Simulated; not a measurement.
# La4Fe4O12, PBE +U: a self-consistent calculation at fixed positions

Program: an electronic-structure code (development build), plane waves with its own PAW datasets. The cell matches entry 1561808 of the Crystallography Open Database, at 0.999 times its volume per atom.

## Input

Lengths are in Å, energies in eV and positions fractional. Keys for the starting density, mixing and convergence are left out.

```yaml
crystal:
  lattice:
    - [2.81302826, 1.62410112, 4.55878179]
    - [-2.81302826, 1.62410112, 4.55878179]
    - [0.0, -6.49640448, 9.11756358]
  atoms:
    - { symbol: La, position: [0.25, 0.25, 0.125], spin: 0.0 }
    - { symbol: La, position: [0.25, 0.25, 0.625], spin: 0.0 }
    - { symbol: La, position: [0.75, 0.75, 0.375], spin: 0.0 }
    - { symbol: La, position: [0.75, 0.75, 0.875], spin: 0.0 }
    - { symbol: Fe, position: [0.0, 0.0, 0.0], spin: 4.0 }
    - { symbol: Fe, position: [0.0, 0.0, 0.5], spin: 4.0 }
    - { symbol: Fe, position: [0.5, 0.5, 0.25], spin: 4.0 }
    - { symbol: Fe, position: [0.5, 0.5, 0.75], spin: 4.0 }
    - { symbol: O, position: [0.30786, 0.19204, 0.375], spin: 0.0 }
    - { symbol: O, position: [0.30786, 0.19204, 0.875], spin: 0.0 }
    - { symbol: O, position: [0.75, 0.30786, 0.09602], spin: 0.0 }
    - { symbol: O, position: [0.75, 0.30786, 0.59602], spin: 0.0 }
    - { symbol: O, position: [0.19204, 0.75, 0.15393], spin: 0.0 }
    - { symbol: O, position: [0.19204, 0.75, 0.65393], spin: 0.0 }
    - { symbol: O, position: [0.69214, 0.80796, 0.125], spin: 0.0 }
    - { symbol: O, position: [0.69214, 0.80796, 0.625], spin: 0.0 }
    - { symbol: O, position: [0.25, 0.69214, 0.40398], spin: 0.0 }
    - { symbol: O, position: [0.25, 0.69214, 0.90398], spin: 0.0 }
    - { symbol: O, position: [0.80796, 0.25, 0.34607], spin: 0.0 }
    - { symbol: O, position: [0.80796, 0.25, 0.84607], spin: 0.0 }
kpoints:
  mp_grid: { grid: [4, 4, 2], shift: [0.5, 0.5, 0.0] }
magnetization:
  spin_polarized: true
scf:
  occupations: { method: methfessel_paxton, width: 0.2389 }
hamiltonian:
  pseudopotentials: { kind: paw }
  xc: pbe
  hubbard:
    projectors: all-electron-ortho-atomic
    sites: [{ species: Fe, l: d, u_eff: 3.37 }]
basis:
  ecutwfc: 420
```

## Result

- Free energy: -49743.8337 eV per cell, -2487.1917 eV per atom (its zero depends on the PAW datasets)
- Energy extrapolated to zero smearing: -49743.8337 eV per cell
- Valence electrons: 180
- k-points at the start of the run: 16
- Spin: collinear
- Total spin moment of the cell: about 0.0 μB

Electrons near each atom are the smooth valence density's integral over a sphere (radii in Å: La 1.40, Fe 1.40, O 0.95). The spheres may overlap, only waves up to 11 Å⁻¹ are summed, and the values aren't ionic charges. The spin moments are the program's own, from other spheres that don't overlap.

| Atom | Electrons | Spin moment, μB |
|---|---|---|
| La 1 | 8.13 | 0.00 |
| La 2 | 8.13 | 0.00 |
| La 3 | 8.13 | 0.00 |
| La 4 | 8.13 | 0.00 |
| Fe 5 | 15.91 | -3.80 |
| Fe 6 | 15.91 | -3.80 |
| Fe 7 | 15.90 | 3.80 |
| Fe 8 | 15.90 | 3.80 |
| O 9 | 5.69 | 0.00 |
| O 10 | 5.69 | 0.00 |
| O 11 | 5.69 | 0.00 |
| O 12 | 5.69 | 0.00 |
| O 13 | 5.69 | 0.00 |
| O 14 | 5.69 | 0.00 |
| O 15 | 5.69 | 0.00 |
| O 16 | 5.69 | 0.00 |
| O 17 | 5.69 | 0.00 |
| O 18 | 5.69 | 0.00 |
| O 19 | 5.69 | 0.00 |
| O 20 | 5.69 | 0.00 |

Long-wave Fourier components of the smooth valence density, as its integral over the cell times exp(-iG·r), in electrons:

| h k l | d, Å | Re | Im |
|---|---|---|---|
| 1 1 2 | 4.559 | 0.04 | 0.00 |
| 1 0 2 | 3.968 | 45.3 | 0.00 |
| 0 1 2 | 3.968 | 45.3 | 0.00 |
| 1 1 0 | 3.968 | 45.3 | 0.00 |
| 1 -1 0 | 2.813 | 37.9 | 0.00 |
| 0 1 -2 | 2.813 | 37.9 | 0.00 |
| 1 0 -2 | 2.813 | 37.9 | 0.00 |
| 2 1 2 | 2.799 | 42.1 | 0.00 |
| 1 2 2 | 2.799 | 42.1 | 0.00 |
| 1 1 4 | 2.799 | 42.1 | 0.00 |
| 2 0 2 | 2.394 | -20.9 | 0.00 |
| 0 2 2 | 2.394 | 20.9 | 0.00 |
| 1 0 4 | 2.394 | 20.9 | 0.00 |
| 2 1 0 | 2.394 | 20.9 | 0.00 |

This state isn't known to be the ground state.
